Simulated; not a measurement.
# PbCuS3, HSE06: a self-consistent calculation at fixed positions

Program: an electronic-structure code (development build), plane waves with its own PAW datasets. The cell is a known structure type with other elements put in, at an estimated volume. It was generated, and needn't be a real material.

## Input

Lengths are in Å, energies in eV and positions fractional. Keys for the starting density, mixing and convergence are left out.

```yaml
crystal:
  lattice:
    - [4.56847664, 0.0, 0.0]
    - [0.0, 4.56847664, 0.0]
    - [0.0, 0.0, 4.84509122]
  atoms:
    - { symbol: Pb, position: [0.0, 0.0, 0.0] }
    - { symbol: Cu, position: [0.5, 0.5, 0.5368], spin: 1.0 }
    - { symbol: S, position: [0.5, 0.5, 0.11] }
    - { symbol: S, position: [0.5, 0.0, 0.609] }
    - { symbol: S, position: [0.0, 0.5, 0.609] }
kpoints:
  mp_grid: { grid: [4, 4, 4], shift: [0, 0, 0] }
magnetization:
  spin_polarized: true
scf:
  occupations: { method: fermi_dirac, width: 0.0323 }
hamiltonian:
  pseudopotentials: { kind: paw }
  xc: hse06
basis:
  ecutwfc: 420
```

## Result

- Free energy: -21240.4541 eV per cell, -4248.0908 eV per atom (its zero depends on the PAW datasets)
- Energy extrapolated to zero smearing: -21240.4522 eV per cell
- Valence electrons: 51
- k-points at the start of the run: 18
- Spin: collinear
- Total spin moment of the cell: about 0.1 μB

Electrons near each atom are the smooth valence density's integral over a sphere (radii in Å: Pb 1.40, Cu 1.40, S 1.32). The spheres may overlap, only waves up to 11 Å⁻¹ are summed, and the values aren't ionic charges. The spin moments are the program's own, from other spheres that don't overlap.

| Atom | Electrons | Spin moment, μB |
|---|---|---|
| Pb 1 | 11.75 | 0.00 |
| Cu 2 | 19.04 | 0.01 |
| S 3 | 5.29 | 0.03 |
| S 4 | 5.22 | 0.02 |
| S 5 | 5.22 | 0.02 |

Long-wave Fourier components of the smooth valence density, as its integral over the cell times exp(-iG·r), in electrons:

| h k l | d, Å | Re | Im |
|---|---|---|---|
| 0 0 1 | 4.845 | -9.24 | 6.57 |
| 0 1 0 | 4.569 | -10.6 | 0.00 |
| 1 0 0 | 4.569 | -10.6 | 0.00 |
| 0 1 1 | 3.324 | 20.5 | -1.44 |
| 0 1 -1 | 3.324 | 20.5 | 1.44 |
| 1 0 1 | 3.324 | 20.5 | -1.44 |
| 1 0 -1 | 3.324 | 20.5 | 1.44 |
| 1 1 0 | 3.230 | 19.9 | 0.00 |
| 1 -1 0 | 3.230 | 19.9 | 0.00 |
| 1 1 1 | 2.688 | -2.00 | -0.88 |
| 1 1 -1 | 2.688 | -2.00 | 0.88 |
| 1 -1 1 | 2.688 | -2.00 | -0.88 |
| 1 -1 -1 | 2.688 | -2.00 | 0.88 |
| 0 0 2 | 2.422 | 18.4 | -10.5 |

This state isn't known to be the ground state.
